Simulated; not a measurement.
# Pt2Ru2Y, r2SCAN with spin-orbit coupling: a self-consistent calculation at fixed positions

Program: an electronic-structure code (development build), plane waves with its own PAW datasets. The cell is a known structure type with other elements put in, at an estimated volume. It was generated, and needn't be a real material.

## Input

Lengths are in Å, energies in eV and positions fractional. Keys for the starting density, mixing and convergence are left out.

```yaml
crystal:
  lattice:
    - [0.0, 3.860939, 0.0]
    - [3.860939, 0.0, 0.0]
    - [1.930469, 1.930469, -4.668344]
  atoms:
    - { symbol: Pt, position: [0.375, 0.375, 0.25] }
    - { symbol: Pt, position: [0.625, 0.625, 0.75] }
    - { symbol: Ru, position: [0.75, 0.25, 0.5], spin: 2, spin_axis: [0.35696, 0.35696, -0.86322] }
    - { symbol: Ru, position: [0.25, 0.75, 0.5], spin: 2, spin_axis: [0.35696, 0.35696, -0.86322] }
    - { symbol: "Y", position: [0.0, 0.0, 0.0] }
kpoints:
  mp_grid: { grid: [5, 5, 4], shift: [0.5, 0.5, 0.0] }
magnetization:
  noncollinear: true
  spin_orbit: true
scf:
  occupations: { method: fermi_dirac }
hamiltonian:
  pseudopotentials: { kind: paw_fr }
  xc: r2scan
basis:
  ecutwfc: 500
```

## Result

- Free energy: -40640.9796 eV per cell, -8128.1959 eV per atom (its zero depends on the PAW datasets)
- Energy extrapolated to zero smearing: -40640.9047 eV per cell
- Valence electrons: 79
- k-points at the start of the run: 33
- Spin: spinor wavefunctions, with every site's spin moment under 0.01 μB

Electrons near each atom are the smooth valence density's integral over a sphere (radii in Å: Pt 1.40, Ru 1.40, Y 1.40). The spheres may overlap, only waves up to 11 Å⁻¹ are summed, and the values aren't ionic charges.

| Atom | Electrons |
|---|---|
| Pt 1 | 18.38 |
| Pt 2 | 18.38 |
| Ru 3 | 16.56 |
| Ru 4 | 16.56 |
| Y 5 | 9.19 |

Long-wave Fourier components of the smooth valence density, as its integral over the cell times exp(-iG·r), in electrons:

| h k l | d, Å | Re | Im |
|---|---|---|---|
| 0 0 1 | 4.668 | -17.9 | 0.00 |
| 0 1 0 | 3.568 | -11.3 | 0.00 |
| 1 0 0 | 3.568 | -11.3 | 0.00 |
| 0 1 1 | 3.568 | -11.3 | 0.00 |
| 1 0 1 | 3.568 | -11.3 | 0.00 |
| 1 -1 0 | 2.730 | 6.65 | 0.00 |
| 1 1 1 | 2.730 | 6.66 | 0.00 |
| 0 1 -1 | 2.423 | 16.1 | 0.00 |
| 1 0 -1 | 2.423 | 16.1 | 0.00 |
| 0 1 2 | 2.423 | 16.1 | 0.00 |
| 1 0 2 | 2.423 | 16.1 | 0.00 |
| 1 1 0 | 2.357 | 18.6 | 0.00 |
| 1 -1 1 | 2.357 | 18.6 | 0.00 |
| 1 -1 -1 | 2.357 | 18.6 | 0.00 |

This state isn't known to be the ground state.
